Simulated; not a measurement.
# H4K2As2, r2SCAN with spin-orbit coupling: a self-consistent calculation at fixed positions

Program: an electronic-structure code (development build), plane waves with its own PAW datasets. The cell is a known structure type with other elements put in, then strained and with its atoms displaced. It was generated, and needn't be a real material.

## Input

Lengths are in Å, energies in eV and positions fractional. Keys for the starting density, mixing and convergence are left out.

```yaml
crystal:
  lattice:
    - [4.960143, 0.003187, 0.008228]
    - [0.002713, 4.210848, 0.004239]
    - [-0.669068, 0.006285, 6.720335]
  atoms:
    - { symbol: H, position: [0.296261, 0.052112, 0.879699] }
    - { symbol: H, position: [0.71024, 0.552956, 0.122105] }
    - { symbol: H, position: [0.702615, 0.952293, 0.121751] }
    - { symbol: H, position: [0.281476, 0.446369, 0.871183] }
    - { symbol: K, position: [0.224366, 0.266405, 0.306289] }
    - { symbol: K, position: [0.769277, 0.754472, 0.699434] }
    - { symbol: As, position: [0.287232, 0.255484, 0.770635] }
    - { symbol: As, position: [0.703051, 0.76262, 0.216353] }
kpoints:
  mp_grid: { grid: [4, 4, 3], shift: [0.5, 0.5, 0.0] }
magnetization:
  noncollinear: true
  spin_orbit: true
scf:
  occupations: { method: fermi_dirac, width: 0.1253 }
hamiltonian:
  pseudopotentials: { kind: paw_fr }
  xc: r2scan
basis:
  ecutwfc: 500
```

## Result

- Free energy: -12857.8220 eV per cell, -1607.2278 eV per atom (its zero depends on the PAW datasets)
- Energy extrapolated to zero smearing: -12857.8220 eV per cell
- Valence electrons: 52
- k-points at the start of the run: 24
- Spin: spinor wavefunctions, with every site's spin moment under 0.01 μB

Electrons near each atom are the smooth valence density's integral over a sphere (radii in Å: H 0.66, K 1.40, As 1.40). The spheres may overlap, only waves up to 11 Å⁻¹ are summed, and the values aren't ionic charges.

| Atom | Electrons |
|---|---|
| H 1 | 1.20 |
| H 2 | 1.29 |
| H 3 | 1.55 |
| H 4 | 1.42 |
| K 5 | 7.86 |
| K 6 | 7.86 |
| As 7 | 15.36 |
| As 8 | 15.41 |

Long-wave Fourier components of the smooth valence density, as its integral over the cell times exp(-iG·r), in electrons:

| h k l | d, Å | Re | Im |
|---|---|---|---|
| 0 0 1 | 6.721 | 2.14 | 0.30 |
| 1 0 0 | 4.937 | -5.60 | -0.17 |
| 0 1 0 | 4.211 | 0.09 | -0.02 |
| 1 0 -1 | 4.178 | -15.5 | 0.65 |
| 1 0 1 | 3.806 | 10.6 | 1.50 |
| 0 1 1 | 3.572 | 12.6 | 0.50 |
| 0 1 -1 | 3.565 | -12.0 | 1.68 |
| 0 0 2 | 3.361 | -29.2 | -1.36 |
| 1 1 0 | 3.206 | -32.3 | 1.03 |
| 1 -1 0 | 3.201 | 31.6 | 2.71 |
| 1 1 -1 | 2.966 | 5.34 | -0.21 |
| 1 -1 -1 | 2.966 | -6.97 | -0.63 |
| 1 0 -2 | 2.913 | -11.2 | -0.31 |
| 1 1 1 | 2.827 | -6.34 | -0.28 |

This state isn't known to be the ground state.
